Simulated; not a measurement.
# Tb2Ru2As2O2, a composed functional: a self-consistent calculation at fixed positions

Program: an electronic-structure code (development build), plane waves with its own PAW datasets. The cell is strained, with displaced atoms. It was generated, and needn't be a real material.

## Input

Lengths are in Å, energies in eV and positions fractional. Keys for the starting density, mixing and convergence are left out.

```yaml
crystal:
  lattice:
    - [3.95961, -0.025186, -0.019882]
    - [-0.025186, 3.882213, 0.013879]
    - [-0.039863, 0.027828, 7.78124]
  atoms:
    - { symbol: Tb, position: [0.246512, 0.255577, 0.120587] }
    - { symbol: Tb, position: [0.773091, 0.752239, 0.879552] }
    - { symbol: Ru, position: [0.720918, 0.246955, 0.502177] }
    - { symbol: Ru, position: [0.234964, 0.757692, 0.48666] }
    - { symbol: As, position: [0.265356, 0.235759, 0.679039] }
    - { symbol: As, position: [0.745206, 0.764785, 0.32854] }
    - { symbol: O, position: [0.751409, 0.260183, 0.00652] }
    - { symbol: O, position: [0.249954, 0.75716, 0.010028] }
kpoints:
  mp_grid: { grid: [5, 5, 3], shift: [0.0, 0.5, 0.0] }
magnetization:
  spin_polarized: false
scf:
  occupations: { method: fermi_dirac }
  lower_state_search: "off"
hamiltonian:
  pseudopotentials: { kind: paw }
  xc: { exchange: { rpw86: 0.22, b88: 0.78 }, correlation: vwn5 }
basis:
  ecutwfc: 420
```

## Result

- Free energy: -42984.9996 eV per cell, -5373.1249 eV per atom (its zero depends on the PAW datasets)
- Energy extrapolated to zero smearing: -42984.7128 eV per cell
- Valence electrons: 112
- k-points at the start of the run: 38
- Spin: not polarised

Electrons near each atom are the smooth valence density's integral over a sphere (radii in Å: Tb 1.40, Ru 1.40, As 1.40, O 0.95). The spheres may overlap, only waves up to 11 Å⁻¹ are summed, and the values aren't ionic charges.

| Atom | Electrons |
|---|---|
| Tb 1 | 17.28 |
| Tb 2 | 17.18 |
| Ru 3 | 15.63 |
| Ru 4 | 15.61 |
| As 5 | 14.64 |
| As 6 | 14.84 |
| O 7 | 5.86 |
| O 8 | 5.87 |

Long-wave Fourier components of the smooth valence density, as its integral over the cell times exp(-iG·r), in electrons:

| h k l | d, Å | Re | Im |
|---|---|---|---|
| 0 0 1 | 7.781 | -5.37 | -1.35 |
| 1 0 0 | 3.959 | -0.16 | -0.25 |
| 0 0 2 | 3.890 | 21.4 | 1.22 |
| 0 1 0 | 3.882 | 2.54 | -0.02 |
| 1 0 -1 | 3.543 | 2.50 | -0.80 |
| 1 0 1 | 3.514 | 3.97 | -0.15 |
| 0 1 1 | 3.483 | 1.07 | -0.01 |
| 0 1 -1 | 3.464 | -4.96 | -0.81 |
| 1 -1 0 | 2.790 | 14.2 | -4.61 |
| 1 0 -2 | 2.789 | 35.9 | -1.23 |
| 1 0 2 | 2.761 | -35.4 | 2.72 |
| 0 1 2 | 2.758 | -39.2 | 1.30 |
| 1 1 0 | 2.754 | -14.3 | 4.27 |
| 0 1 -2 | 2.738 | 37.9 | -0.09 |

This state isn't known to be the ground state.
